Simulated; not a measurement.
# CdMgC2O6, PBE: a self-consistent calculation at fixed positions

Program: an electronic-structure code (development build), plane waves with its own PAW datasets. The cell matches entry 9000106 of the Crystallography Open Database, at 1.010 times its volume per atom.

## Input

Lengths are in Å, energies in eV and positions fractional. Keys for the starting density, mixing and convergence are left out.

```yaml
crystal:
  lattice:
    - [2.396136, 4.150226, 0.0]
    - [-2.396136, 4.150226, 0.0]
    - [0.0, -2.766817, 5.230338]
  atoms:
    - { symbol: Cd, position: [0.0, 0.0, 0.0] }
    - { symbol: Mg, position: [0.5, 0.5, 0.5] }
    - { symbol: C, position: [0.2435, 0.2435, 0.7305] }
    - { symbol: C, position: [0.7565, 0.7565, 0.2695] }
    - { symbol: O, position: [0.7618, 0.7662, 0.8367] }
    - { symbol: O, position: [0.3087, 0.7618, 0.8367] }
    - { symbol: O, position: [0.7662, 0.3087, 0.8367] }
    - { symbol: O, position: [0.2382, 0.2338, 0.1633] }
    - { symbol: O, position: [0.6913, 0.2382, 0.1633] }
    - { symbol: O, position: [0.2338, 0.6913, 0.1633] }
kpoints:
  mp_grid: { grid: [5, 5, 4], shift: [0.5, 0.5, 0.0] }
magnetization:
  spin_polarized: false
scf:
  occupations: { method: cold, width: 0.0157 }
  lower_state_search: "off"
hamiltonian:
  pseudopotentials: { kind: paw }
  xc: pbe
basis:
  ecutwfc: 420
```

## Result

- Free energy: -14047.6624 eV per cell, -1404.7662 eV per atom (its zero depends on the PAW datasets)
- Energy extrapolated to zero smearing: -14047.6625 eV per cell
- Valence electrons: 74
- k-points at the start of the run: 51
- Spin: not polarised

Electrons near each atom are the smooth valence density's integral over a sphere (radii in Å: Cd 1.40, Mg 1.40, C 1.06, O 0.95). The spheres may overlap, only waves up to 11 Å⁻¹ are summed, and the values aren't ionic charges.

| Atom | Electrons |
|---|---|
| Cd 1 | 22.69 |
| Mg 2 | 9.16 |
| C 3 | 2.80 |
| C 4 | 2.80 |
| O 5 | 5.67 |
| O 6 | 5.67 |
| O 7 | 5.67 |
| O 8 | 5.67 |
| O 9 | 5.67 |
| O 10 | 5.67 |

Long-wave Fourier components of the smooth valence density, as its integral over the cell times exp(-iG·r), in electrons:

| h k l | d, Å | Re | Im |
|---|---|---|---|
| 0 0 1 | 5.230 | 24.7 | 0.00 |
| 0 1 0 | 4.012 | 5.91 | 0.00 |
| 1 0 0 | 4.012 | 5.91 | 0.00 |
| 1 1 -1 | 4.012 | 5.91 | 0.00 |
| 0 1 -1 | 3.669 | 25.4 | 0.00 |
| 1 0 -1 | 3.669 | 25.4 | 0.00 |
| 1 1 0 | 3.669 | 25.4 | 0.00 |
| 0 1 1 | 2.851 | 14.7 | 0.00 |
| 1 0 1 | 2.851 | 14.7 | 0.00 |
| 1 1 -2 | 2.851 | 14.7 | 0.00 |
| 0 0 2 | 2.615 | 4.08 | 0.00 |
| 0 1 -2 | 2.503 | 13.5 | 0.00 |
| 1 0 -2 | 2.503 | 13.5 | 0.00 |
| 1 1 1 | 2.503 | 13.5 | 0.00 |

This state isn't known to be the ground state.
